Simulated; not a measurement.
# Cl8Ga2Sc3Na, a composed functional: a self-consistent calculation at fixed positions

Program: an electronic-structure code (development build), plane waves with its own PAW datasets. The cell is a known structure type with other elements put in, at an estimated volume, with no exact symmetry. It was generated, and needn't be a real material.

## Input

Lengths are in Å, energies in eV and positions fractional. Keys for the starting density, mixing and convergence are left out.

```yaml
crystal:
  lattice:
    - [7.98952413, -0.11727038, -0.04096786]
    - [-4.09632127, 7.07649335, -0.14262731]
    - [-0.03301831, -0.151799, 6.46182335]
  atoms:
    - { symbol: Cl, position: [0.333925, 0.639104, 0.783072] }
    - { symbol: Cl, position: [0.695944, 0.305588, 0.219981] }
    - { symbol: Cl, position: [0.664837, 0.823963, 0.256073] }
    - { symbol: Cl, position: [0.164146, 0.85476, 0.224913] }
    - { symbol: Cl, position: [0.218519, 0.369777, 0.229372] }
    - { symbol: Cl, position: [0.83196, 0.615214, 0.760422] }
    - { symbol: Cl, position: [0.800951, 0.174562, 0.733411] }
    - { symbol: Cl, position: [0.362627, 0.187947, 0.788201] }
    - { symbol: Ga, position: [0.334408, 0.692501, 0.411918] }
    - { symbol: Ga, position: [0.67112, 0.386936, 0.585328] }
    - { symbol: Sc, position: [0.487912, 0.993836, 0.967593] }
    - { symbol: Sc, position: [0.012897, 0.512534, 0.972941] }
    - { symbol: Sc, position: [0.469322, 0.459086, 0.0434] }
    - { symbol: Na, position: [0.033443, 0.013915, 0.46638] }
kpoints:
  mp_grid: { grid: [3, 3, 3], shift: [0.0, 0.5, 0.0] }
magnetization:
  spin_polarized: false
scf:
  occupations: { method: methfessel_paxton, width: 0.0137 }
  lower_state_search: "off"
hamiltonian:
  pseudopotentials: { kind: paw }
  xc: { exchange: pbe, correlation: none }
basis:
  ecutwfc: 420
```

## Result

- Free energy: -23798.9802 eV per cell, -1699.9272 eV per atom (its zero depends on the PAW datasets)
- Energy extrapolated to zero smearing: -23798.9802 eV per cell
- Valence electrons: 124
- k-points at the start of the run: 14
- Spin: not polarised

Electrons near each atom are the smooth valence density's integral over a sphere (radii in Å: Cl 1.28, Ga 1.40, Sc 1.40, Na 1.40). The spheres may overlap, only waves up to 11 Å⁻¹ are summed, and the values aren't ionic charges.

| Atom | Electrons |
|---|---|
| Cl 1 | 6.30 |
| Cl 2 | 6.27 |
| Cl 3 | 6.22 |
| Cl 4 | 6.24 |
| Cl 5 | 6.38 |
| Cl 6 | 6.52 |
| Cl 7 | 6.22 |
| Cl 8 | 6.30 |
| Ga 9 | 11.87 |
| Ga 10 | 12.48 |
| Sc 11 | 9.46 |
| Sc 12 | 9.53 |
| Sc 13 | 9.77 |
| Na 14 | 8.21 |

Long-wave Fourier components of the smooth valence density, as its integral over the cell times exp(-iG·r), in electrons:

| h k l | d, Å | Re | Im |
|---|---|---|---|
| 1 -1 0 | 7.029 | -13.9 | -5.13 |
| 0 1 0 | 7.010 | -17.4 | -0.98 |
| 1 0 0 | 6.853 | -16.0 | -3.90 |
| 0 0 1 | 6.456 | 4.53 | -1.21 |
| 0 1 -1 | 4.864 | -16.5 | 0.93 |
| 1 -1 1 | 4.788 | 3.06 | -6.43 |
| 1 0 -1 | 4.778 | 4.85 | -4.01 |
| 1 -1 -1 | 4.723 | -19.2 | 6.83 |
| 0 1 1 | 4.642 | 4.36 | -7.94 |
| 1 0 1 | 4.625 | -18.4 | -4.71 |
| 1 -2 0 | 4.086 | 18.6 | 7.54 |
| 2 -1 0 | 3.993 | 18.4 | -5.72 |
| 1 1 0 | 3.983 | 19.7 | -0.60 |
| 2 -2 0 | 3.515 | 2.08 | -4.80 |

This state isn't known to be the ground state.
